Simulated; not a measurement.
# S8Cd2Lu4, PBE: a self-consistent calculation at fixed positions

Program: an electronic-structure code (development build), plane waves with its own PAW datasets. The cell is a crystal's, with a point defect. It was generated, and needn't be a real material.

## Input

Lengths are in Å, energies in eV and positions fractional. Keys for the starting density, mixing and convergence are left out.

```yaml
crystal:
  lattice:
    - [0.013703, 5.433925, 5.465175]
    - [5.458455, 0.012204, 5.466675]
    - [5.449999, 5.426969, 0.020659]
  atoms:
    - { symbol: S, position: [0.376795, 0.384894, 0.396636] }
    - { symbol: S, position: [0.382103, 0.837952, 0.91909] }
    - { symbol: S, position: [0.360741, 0.351274, 0.879784] }
    - { symbol: S, position: [0.902074, 0.338796, 0.836508] }
    - { symbol: S, position: [0.854714, 0.400037, 0.36467] }
    - { symbol: S, position: [0.850045, 0.874003, 0.879925] }
    - { symbol: Cd, position: [0.381967, 0.8779, 0.377655] }
    - { symbol: S, position: [0.814, 0.88719, 0.403659] }
    - { symbol: Lu, position: [0.620807, 0.582061, 0.651074] }
    - { symbol: Lu, position: [0.104278, 0.691554, 0.613342] }
    - { symbol: Lu, position: [0.671133, 0.595429, 0.086135] }
    - { symbol: Lu, position: [0.617455, 0.117812, 0.596397] }
    - { symbol: S, position: [0.989485, 0.026079, 0.98755] }
    - { symbol: Cd, position: [0.247614, 0.280834, 0.250176] }
kpoints:
  mp_grid: { grid: [3, 3, 3], shift: [0.5, 0.0, 0.5] }
magnetization:
  spin_polarized: false
scf:
  occupations: { method: fermi_dirac }
  lower_state_search: "off"
hamiltonian:
  pseudopotentials: { kind: paw }
  xc: pbe
total_charge: 2
basis:
  ecutwfc: 420
```

## Result

- Free energy: -82686.7405 eV per cell, -5906.1957 eV per atom (its zero depends on the PAW datasets)
- Energy extrapolated to zero smearing: -82686.6644 eV per cell
- Valence electrons: 186
- k-points at the start of the run: 14
- Spin: not polarised

Electrons near each atom are the smooth valence density's integral over a sphere (radii in Å: S 1.32, Cd 1.40, Lu 1.40). The spheres may overlap, only waves up to 11 Å⁻¹ are summed, and the values aren't ionic charges.

| Atom | Electrons |
|---|---|
| S 1 | 5.44 |
| S 2 | 5.25 |
| S 3 | 5.34 |
| S 4 | 5.53 |
| S 5 | 5.42 |
| S 6 | 5.38 |
| Cd 7 | 18.87 |
| S 8 | 5.41 |
| Lu 9 | 22.87 |
| Lu 10 | 22.86 |
| Lu 11 | 22.93 |
| Lu 12 | 23.03 |
| S 13 | 5.24 |
| Cd 14 | 18.90 |

Long-wave Fourier components of the smooth valence density, as its integral over the cell times exp(-iG·r), in electrons:

| h k l | d, Å | Re | Im |
|---|---|---|---|
| 1 1 1 | 6.302 | -30.9 | -4.79 |
| 0 1 0 | 6.283 | -18.7 | 20.0 |
| 1 0 0 | 6.281 | -32.4 | 11.6 |
| 0 0 1 | 6.271 | -34.5 | 7.95 |
| 1 1 0 | 5.455 | -7.42 | -10.0 |
| 0 1 1 | 5.447 | -28.9 | -9.96 |
| 1 0 1 | 5.424 | -12.9 | 13.4 |
| 1 2 1 | 3.863 | 4.27 | -23.6 |
| 2 1 1 | 3.853 | 29.0 | 0.63 |
| 1 0 -1 | 3.847 | 33.0 | 5.86 |
| 1 1 2 | 3.845 | 28.8 | -3.67 |
| 1 -1 0 | 3.842 | 7.16 | -15.8 |
| 0 1 -1 | 3.840 | 2.41 | -0.68 |
| 2 2 1 | 3.295 | 34.8 | -27.8 |

This state isn't known to be the ground state.
